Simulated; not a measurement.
# Bi2Fe2, a composed functional: a self-consistent calculation at fixed positions

Program: an electronic-structure code (development build), plane waves with its own PAW datasets. The cell is a known structure type with other elements put in, at an estimated volume. It was generated, and needn't be a real material.

## Input

Lengths are in Å, energies in eV and positions fractional. Keys for the starting density, mixing and convergence are left out.

```yaml
crystal:
  lattice:
    - [2.210039, 3.827898, 0.0]
    - [-2.210039, 3.827898, 0.0]
    - [0.0, 0.0, 7.125638]
  atoms:
    - { symbol: Bi, position: [0.3333, 0.3334, 0.382], spin: 0.0 }
    - { symbol: Bi, position: [0.6666, 0.6667, 0.882], spin: 0.0 }
    - { symbol: Fe, position: [0.3333, 0.3334, 0.0], spin: 4.0 }
    - { symbol: Fe, position: [0.6666, 0.6667, 0.5], spin: 4.0 }
kpoints:
  mp_grid: { grid: [5, 5, 3], shift: [0, 0, 0] }
magnetization:
  spin_polarized: true
scf:
  occupations: { method: methfessel_paxton, width: 0.0296 }
hamiltonian:
  pseudopotentials: { kind: paw }
  xc:
    exchange: pbe
    correlation: pbe
    exx: { coeff: 0.221, omega: 0.201 }
basis:
  ecutwfc: 420
```

## Result

- Free energy: -33755.4005 eV per cell, -8438.8501 eV per atom (its zero depends on the PAW datasets)
- Energy extrapolated to zero smearing: -33755.4006 eV per cell
- Valence electrons: 62
- k-points at the start of the run: 18
- Spin: collinear
- Total spin moment of the cell: about 6.0 μB

Electrons near each atom are the smooth valence density's integral over a sphere (radii in Å: Bi 1.40, Fe 1.40). The spheres may overlap, only waves up to 11 Å⁻¹ are summed, and the values aren't ionic charges. The spin moments are the program's own, from other spheres that don't overlap.

| Atom | Electrons | Spin moment, μB |
|---|---|---|
| Bi 1 | 12.99 | -0.20 |
| Bi 2 | 12.99 | -0.20 |
| Fe 3 | 15.17 | 3.33 |
| Fe 4 | 15.17 | 3.33 |

Long-wave Fourier components of the smooth valence density, as its integral over the cell times exp(-iG·r), in electrons:

| h k l | d, Å | Re | Im |
|---|---|---|---|
| 0 1 0 | 3.828 | -22.6 | 0.04 |
| 1 0 0 | 3.828 | -22.6 | -0.04 |
| 1 1 0 | 3.828 | -22.5 | 0.00 |
| 0 0 2 | 3.563 | 26.3 | 18.6 |
| 0 1 1 | 3.372 | -10.4 | -9.53 |
| 0 1 -1 | 3.372 | 10.4 | -9.44 |
| 1 0 1 | 3.372 | -10.4 | -9.44 |
| 1 0 -1 | 3.372 | 10.4 | -9.53 |
| 1 1 1 | 3.372 | 10.4 | 9.46 |
| 1 1 -1 | 3.372 | -10.4 | 9.46 |
| 0 1 2 | 2.608 | -11.1 | -6.56 |
| 0 1 -2 | 2.608 | -11.0 | 6.61 |
| 1 0 2 | 2.608 | -11.0 | -6.61 |
| 1 0 -2 | 2.608 | -11.1 | 6.56 |

This state isn't known to be the ground state.
